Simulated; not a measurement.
# Zn4Pd2O8, r2SCAN: a self-consistent calculation at fixed positions

Program: an electronic-structure code (development build), plane waves with its own PAW datasets. The cell is strained, with displaced atoms. It was generated, and needn't be a real material.

## Input

Lengths are in Å, energies in eV and positions fractional. Keys for the starting density, mixing and convergence are left out.

```yaml
crystal:
  lattice:
    - [0.001091, 4.209238, 4.206136]
    - [4.214645, -0.004718, 4.211945]
    - [4.212355, 4.212757, -0.002429]
  atoms:
    - { symbol: Zn, position: [0.509701, 0.500504, 0.493987] }
    - { symbol: Zn, position: [0.005888, 0.516754, 0.497136] }
    - { symbol: Zn, position: [0.496533, 0.510496, 0.995968] }
    - { symbol: Zn, position: [0.479148, 0.008403, 0.504892] }
    - { symbol: Pd, position: [0.876956, 0.872721, 0.866855] }
    - { symbol: Pd, position: [0.121175, 0.109223, 0.135069] }
    - { symbol: O, position: [0.262449, 0.22508, 0.259062] }
    - { symbol: O, position: [0.263, 0.747953, 0.759925] }
    - { symbol: O, position: [0.233169, 0.264017, 0.753435] }
    - { symbol: O, position: [0.734392, 0.245541, 0.759898] }
    - { symbol: O, position: [0.769349, 0.232932, 0.248121] }
    - { symbol: O, position: [0.754925, 0.7602, 0.745547] }
    - { symbol: O, position: [0.25405, 0.725334, 0.24172] }
    - { symbol: O, position: [0.751578, 0.747899, 0.255482] }
kpoints:
  mp_grid: { grid: [4, 4, 4], shift: [0.0, 0.0, 0.0] }
magnetization:
  spin_polarized: false
scf:
  occupations: { method: fermi_dirac }
  lower_state_search: "off"
hamiltonian:
  pseudopotentials: { kind: paw }
  xc: r2scan
basis:
  ecutwfc: 500
```

## Result

- Free energy: -31810.1793 eV per cell, -2272.1557 eV per atom (its zero depends on the PAW datasets)
- Energy extrapolated to zero smearing: -31810.0812 eV per cell
- Valence electrons: 132
- k-points at the start of the run: 36
- Spin: not polarised

Electrons near each atom are the smooth valence density's integral over a sphere (radii in Å: Zn 1.40, Pd 1.40, O 0.95). The spheres may overlap, only waves up to 11 Å⁻¹ are summed, and the values aren't ionic charges.

| Atom | Electrons |
|---|---|
| Zn 1 | 11.48 |
| Zn 2 | 11.68 |
| Zn 3 | 11.70 |
| Zn 4 | 11.68 |
| Pd 5 | 18.45 |
| Pd 6 | 18.51 |
| O 7 | 5.73 |
| O 8 | 5.75 |
| O 9 | 5.72 |
| O 10 | 5.72 |
| O 11 | 5.81 |
| O 12 | 5.81 |
| O 13 | 5.79 |
| O 14 | 5.71 |

Long-wave Fourier components of the smooth valence density, as its integral over the cell times exp(-iG·r), in electrons:

| h k l | d, Å | Re | Im |
|---|---|---|---|
| 0 1 0 | 4.869 | 1.95 | 2.50 |
| 0 0 1 | 4.865 | -0.15 | -0.12 |
| 1 1 1 | 4.862 | 0.42 | -1.74 |
| 1 0 0 | 4.860 | 0.98 | -1.25 |
| 1 0 1 | 4.213 | -1.17 | -0.24 |
| 0 1 1 | 4.213 | -0.45 | 0.19 |
| 1 1 0 | 4.210 | 1.70 | 0.55 |
| 0 1 -1 | 2.981 | 22.2 | 1.49 |
| 1 -1 0 | 2.980 | 22.7 | -1.18 |
| 1 2 1 | 2.979 | -22.5 | 2.42 |
| 1 1 2 | 2.979 | -22.2 | -1.22 |
| 1 0 -1 | 2.977 | 22.3 | 1.31 |
| 2 1 1 | 2.975 | -22.6 | -8.90 |
| 1 -1 1 | 2.542 | 26.5 | 2.16 |

This state isn't known to be the ground state.
